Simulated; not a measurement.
# CaMgC2O6, r2SCAN: a self-consistent calculation at fixed positions

Program: an electronic-structure code (development build), plane waves with its own PAW datasets. The cell is strained, with displaced atoms. It was generated, and needn't be a real material.

## Input

Lengths are in Å, energies in eV and positions fractional. Keys for the starting density, mixing and convergence are left out.

```yaml
crystal:
  lattice:
    - [2.38683, 4.191927, -0.008647]
    - [-2.402759, 4.201123, 0.056079]
    - [-2.469277, 1.433826, 5.288529]
  atoms:
    - { symbol: Ca, position: [0.977172, 0.012147, 0.992536] }
    - { symbol: Mg, position: [0.507885, 0.995706, 0.498848] }
    - { symbol: C, position: [0.234199, 0.524763, 0.726187] }
    - { symbol: C, position: [0.759686, 0.496183, 0.271474] }
    - { symbol: O, position: [0.475219, 0.235538, 0.732987] }
    - { symbol: O, position: [0.259647, 0.766775, 0.723528] }
    - { symbol: O, position: [0.965133, 0.549977, 0.729587] }
    - { symbol: O, position: [0.511129, 0.769784, 0.270626] }
    - { symbol: O, position: [0.722688, 0.228385, 0.271572] }
    - { symbol: O, position: [0.037769, 0.455809, 0.27029] }
kpoints:
  mp_grid: { grid: [5, 5, 4], shift: [0.0, 0.5, 0.0] }
magnetization:
  spin_polarized: false
scf:
  occupations: { method: gaussian, width: 0.2622 }
  lower_state_search: "off"
hamiltonian:
  pseudopotentials: { kind: paw }
  xc: r2scan
basis:
  ecutwfc: 500
```

## Result

- Free energy: -7670.0917 eV per cell, -767.0092 eV per atom (its zero depends on the PAW datasets)
- Energy extrapolated to zero smearing: -7670.0917 eV per cell
- Valence electrons: 64
- k-points at the start of the run: 51
- Spin: not polarised

Electrons near each atom are the smooth valence density's integral over a sphere (radii in Å: Ca 1.40, Mg 1.40, C 1.06, O 0.95). The spheres may overlap, only waves up to 11 Å⁻¹ are summed, and the values aren't ionic charges.

| Atom | Electrons |
|---|---|
| Ca 1 | 8.49 |
| Mg 2 | 9.58 |
| C 3 | 6.46 |
| C 4 | 5.85 |
| O 5 | 6.06 |
| O 6 | 6.11 |
| O 7 | 6.12 |
| O 8 | 6.06 |
| O 9 | 5.90 |
| O 10 | 6.07 |

Long-wave Fourier components of the smooth valence density, as the integral over the cell of the density times exp(-iG·r), in electrons:

| h k l | d, Å | Re | Im |
|---|---|---|---|
| 0 0 1 | 5.247 | -6.00 | 0.30 |
| 0 1 1 | 4.056 | -2.77 | -1.08 |
| 1 1 0 | 4.043 | -3.51 | 1.63 |
| 1 0 0 | 3.998 | -2.09 | 0.81 |
| 1 1 1 | 3.720 | 1.42 | 0.67 |
| 1 0 -1 | 3.700 | 0.76 | -0.27 |
| 0 1 0 | 3.638 | 2.14 | 0.16 |
| 0 1 2 | 2.903 | 23.6 | 0.25 |
| 1 1 -1 | 2.854 | 23.0 | -0.19 |
| 1 0 1 | 2.831 | 23.3 | 1.52 |
| 0 0 2 | 2.623 | -15.5 | 0.44 |
| 1 1 2 | 2.532 | 2.49 | -0.23 |
| 1 0 -2 | 2.530 | 2.02 | 1.38 |
| 0 1 -1 | 2.477 | 1.78 | -0.77 |

This state isn't known to be the ground state.
